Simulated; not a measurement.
# DyPd3B, PBE: a self-consistent calculation at fixed positions

Program: an electronic-structure code (development build), plane waves with its own PAW datasets. The cell is disordered. It was generated, and needn't be a real material.

## Input

Lengths are in Å, energies in eV and positions fractional. Keys for the starting density, mixing and convergence are left out.

```yaml
crystal:
  lattice:
    - [4.881662, 0.352203, -0.1819]
    - [0.503286, 3.292976, -0.480665]
    - [-0.41139, 0.506592, 4.989488]
  atoms:
    - { symbol: Dy, position: [0.013349, 0.343459, 0.099641] }
    - { symbol: Pd, position: [0.769286, 0.668129, 0.596288] }
    - { symbol: Pd, position: [0.228355, 0.839227, 0.53431] }
    - { symbol: Pd, position: [0.492494, 0.278033, 0.828385] }
    - { symbol: B, position: [0.602941, 0.906899, 0.181254] }
kpoints:
  mp_grid: { grid: [4, 6, 4], shift: [0.0, 0.0, 0.0] }
magnetization:
  spin_polarized: false
scf:
  occupations: { method: fermi_dirac }
  lower_state_search: "off"
hamiltonian:
  pseudopotentials: { kind: paw }
  xc: pbe
basis:
  ecutwfc: 420
```

## Result

- Free energy: -31675.3763 eV per cell, -6335.0753 eV per atom (its zero depends on the PAW datasets)
- Energy extrapolated to zero smearing: -31674.9821 eV per cell
- Valence electrons: 77
- k-points at the start of the run: 52
- Spin: not polarised

Electrons near each atom are the smooth valence density's integral over a sphere (radii in Å: Dy 1.40, Pd 1.40, B 1.15). The spheres may overlap, only waves up to 11 Å⁻¹ are summed, and the values aren't ionic charges.

| Atom | Electrons |
|---|---|
| Dy 1 | 18.08 |
| Pd 2 | 17.55 |
| Pd 3 | 17.50 |
| Pd 4 | 17.65 |
| B 5 | 2.47 |

Long-wave Fourier components of the smooth valence density, as its integral over the cell times exp(-iG·r), in electrons:

| h k l | d, Å | Re | Im |
|---|---|---|---|
| 0 0 1 | 4.998 | -5.96 | 13.6 |
| 1 0 0 | 4.748 | 3.28 | -0.69 |
| 1 0 -1 | 3.631 | 5.43 | 18.7 |
| 1 0 1 | 3.280 | -2.15 | -15.3 |
| 0 1 0 | 3.278 | -7.88 | -1.26 |
| 1 1 0 | 3.027 | -7.89 | -7.59 |
| 0 1 -1 | 2.781 | -3.98 | -29.4 |
| 1 1 -1 | 2.704 | 4.22 | 2.31 |
| 0 1 1 | 2.703 | -10.1 | -29.4 |
| 0 0 2 | 2.499 | 9.88 | -16.1 |
| 1 1 1 | 2.488 | -17.1 | 7.34 |
| 1 -1 0 | 2.456 | -2.94 | -11.1 |
| 2 0 0 | 2.374 | 1.64 | -1.82 |
| 1 0 -2 | 2.310 | 5.34 | 12.9 |

This state isn't known to be the ground state.
